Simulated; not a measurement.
# Ga5W2, PBE with spin-orbit coupling: a self-consistent calculation at fixed positions

Program: an electronic-structure code (development build), plane waves with its own PAW datasets. The cell is a known structure type with other elements put in, then strained and with its atoms displaced. It was generated, and needn't be a real material.

## Input

Lengths are in Å, energies in eV and positions fractional. Keys for the starting density, mixing and convergence are left out.

```yaml
crystal:
  lattice:
    - [1.93064, 3.252216, 0.092019]
    - [-1.936147, 3.255395, 0.089288]
    - [0.008164, -1.926658, 8.892017]
  atoms:
    - { symbol: Ga, position: [0.176064, 0.188432, 0.56064] }
    - { symbol: Ga, position: [0.787985, 0.842418, 0.444127] }
    - { symbol: Ga, position: [0.326509, 0.32718, 0.00164] }
    - { symbol: Ga, position: [0.669997, 0.665121, 0.998237] }
    - { symbol: Ga, position: [0.478787, 0.511091, 0.496926] }
    - { symbol: W, position: [0.079505, 0.068658, 0.224651], spin: 1, spin_axis: [0.0009, -0.21176, 0.97732] }
    - { symbol: W, position: [0.907946, 0.925204, 0.775635], spin: 1, spin_axis: [0.0009, -0.21176, 0.97732] }
kpoints:
  mp_grid: { grid: [5, 5, 2], shift: [0.0, 0.0, 0.5] }
magnetization:
  noncollinear: true
  spin_orbit: true
scf:
  occupations: { method: gaussian, width: 0.1409 }
hamiltonian:
  pseudopotentials: { kind: paw_fr }
  xc: pbe
basis:
  ecutwfc: 420
```

## Result

- Free energy: -39724.2496 eV per cell, -5674.8928 eV per atom (its zero depends on the PAW datasets)
- Energy extrapolated to zero smearing: -39724.2237 eV per cell
- Valence electrons: 93
- k-points at the start of the run: 50
- Spin: spinor wavefunctions, with every site's spin moment under 0.01 μB

Electrons near each atom are the smooth valence density's integral over a sphere (radii in Å: Ga 1.40, W 1.40). The spheres may overlap, only waves up to 11 Å⁻¹ are summed, and the values aren't ionic charges.

| Atom | Electrons |
|---|---|
| Ga 1 | 12.89 |
| Ga 2 | 12.93 |
| Ga 3 | 12.72 |
| Ga 4 | 12.73 |
| Ga 5 | 13.03 |
| W 6 | 12.02 |
| W 7 | 12.02 |

Long-wave Fourier components of the smooth valence density, as its integral over the cell times exp(-iG·r), in electrons:

| h k l | d, Å | Re | Im |
|---|---|---|---|
| 0 0 1 | 8.942 | -6.58 | 0.11 |
| 0 0 2 | 4.471 | 29.0 | -0.01 |
| 0 1 0 | 3.311 | 4.54 | -0.13 |
| 1 0 0 | 3.307 | 1.86 | -0.08 |
| 0 1 -1 | 3.208 | -4.75 | 0.30 |
| 1 1 -1 | 3.206 | 1.29 | 0.28 |
| 1 0 -1 | 3.202 | -1.55 | -0.20 |
| 1 1 0 | 3.199 | -4.84 | 0.55 |
| 0 1 1 | 3.012 | -6.28 | -0.52 |
| 1 0 1 | 3.011 | -4.92 | 1.11 |
| 0 0 3 | 2.981 | -5.86 | -0.12 |
| 1 1 -2 | 2.864 | -4.59 | -0.33 |
| 1 1 1 | 2.850 | -12.5 | -1.64 |
| 0 1 -2 | 2.793 | -10.1 | -0.56 |

This state isn't known to be the ground state.
